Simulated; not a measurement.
# Os4Hf4Se2Tl2, LDA: a self-consistent calculation at fixed positions

Program: an electronic-structure code (development build), plane waves with its own PAW datasets. The cell is a stack of two films. It was generated, and needn't be a real material.

## Input

Lengths are in Å, energies in eV and positions fractional. Keys for the starting density, mixing and convergence are left out.

```yaml
crystal:
  lattice:
    - [4.051338, -0.010827, -0.026511]
    - [0.009052, -3.414783, 0.008838]
    - [-0.110873, -0.044209, 16.985523]
  atoms:
    - { symbol: Os, position: [0.847791, 0.479102, 0.073141] }
    - { symbol: Os, position: [0.345915, 0.497871, 0.218366] }
    - { symbol: Os, position: [0.848545, 0.549, 0.356139] }
    - { symbol: Os, position: [0.326704, 0.487113, 0.498188] }
    - { symbol: Hf, position: [0.328551, 0.964692, 0.07738] }
    - { symbol: Hf, position: [0.83183, 0.022653, 0.213856] }
    - { symbol: Hf, position: [0.340634, 0.023586, 0.354387] }
    - { symbol: Hf, position: [0.809926, 0.019499, 0.491132] }
    - { symbol: Se, position: [0.021016, 0.117211, 0.630163] }
    - { symbol: Se, position: [0.038984, 0.114816, 0.828169] }
    - { symbol: Tl, position: [0.544579, 0.607278, 0.735439] }
    - { symbol: Tl, position: [0.531353, 0.613663, 0.921836] }
kpoints:
  mp_grid: { grid: [5, 5, 1], shift: [0.0, 0.0, 0.5] }
magnetization:
  spin_polarized: false
scf:
  occupations: { method: fermi_dirac, width: 0.043 }
  lower_state_search: "off"
hamiltonian:
  pseudopotentials: { kind: paw }
  xc: lda
basis:
  ecutwfc: 420
```

## Result

- Free energy: -139442.1672 eV per cell, -11620.1806 eV per atom (its zero depends on the PAW datasets)
- Energy extrapolated to zero smearing: -139442.1406 eV per cell
- Valence electrons: 226
- k-points at the start of the run: 13
- Spin: not polarised

Electrons near each atom are the smooth valence density's integral over a sphere (radii in Å: Os 1.40, Hf 1.40, Se 1.40, Tl 1.40). The spheres may overlap, only waves up to 11 Å⁻¹ are summed, and the values aren't ionic charges.

| Atom | Electrons |
|---|---|
| Os 1 | 15.02 |
| Os 2 | 15.10 |
| Os 3 | 15.11 |
| Os 4 | 14.96 |
| Hf 5 | 24.32 |
| Hf 6 | 24.42 |
| Hf 7 | 24.45 |
| Hf 8 | 24.47 |
| Se 9 | 14.96 |
| Se 10 | 14.87 |
| Tl 11 | 11.29 |
| Tl 12 | 11.30 |

Long-wave Fourier components of the smooth valence density, as its integral over the cell times exp(-iG·r), in electrons:

| h k l | d, Å | Re | Im |
|---|---|---|---|
| 0 0 1 | 16.984 | -14.3 | -49.4 |
| 0 0 2 | 8.492 | 2.06 | -2.18 |
| 0 0 3 | 5.661 | -18.8 | -17.8 |
| 0 0 4 | 4.246 | 1.06 | -15.0 |
| 1 0 0 | 4.051 | 6.05 | 0.18 |
| 1 0 -1 | 3.952 | -9.84 | -17.0 |
| 1 0 1 | 3.929 | -11.4 | 0.49 |
| 1 0 -2 | 3.675 | -7.37 | 9.74 |
| 1 0 2 | 3.638 | -2.65 | -10.4 |
| 0 1 0 | 3.415 | 39.3 | -8.47 |
| 0 0 5 | 3.397 | -14.5 | -17.3 |
| 0 1 1 | 3.351 | -6.87 | -4.35 |
| 0 1 -1 | 3.344 | -14.9 | 25.2 |
| 1 0 -3 | 3.315 | -0.64 | -30.3 |

This state isn't known to be the ground state.
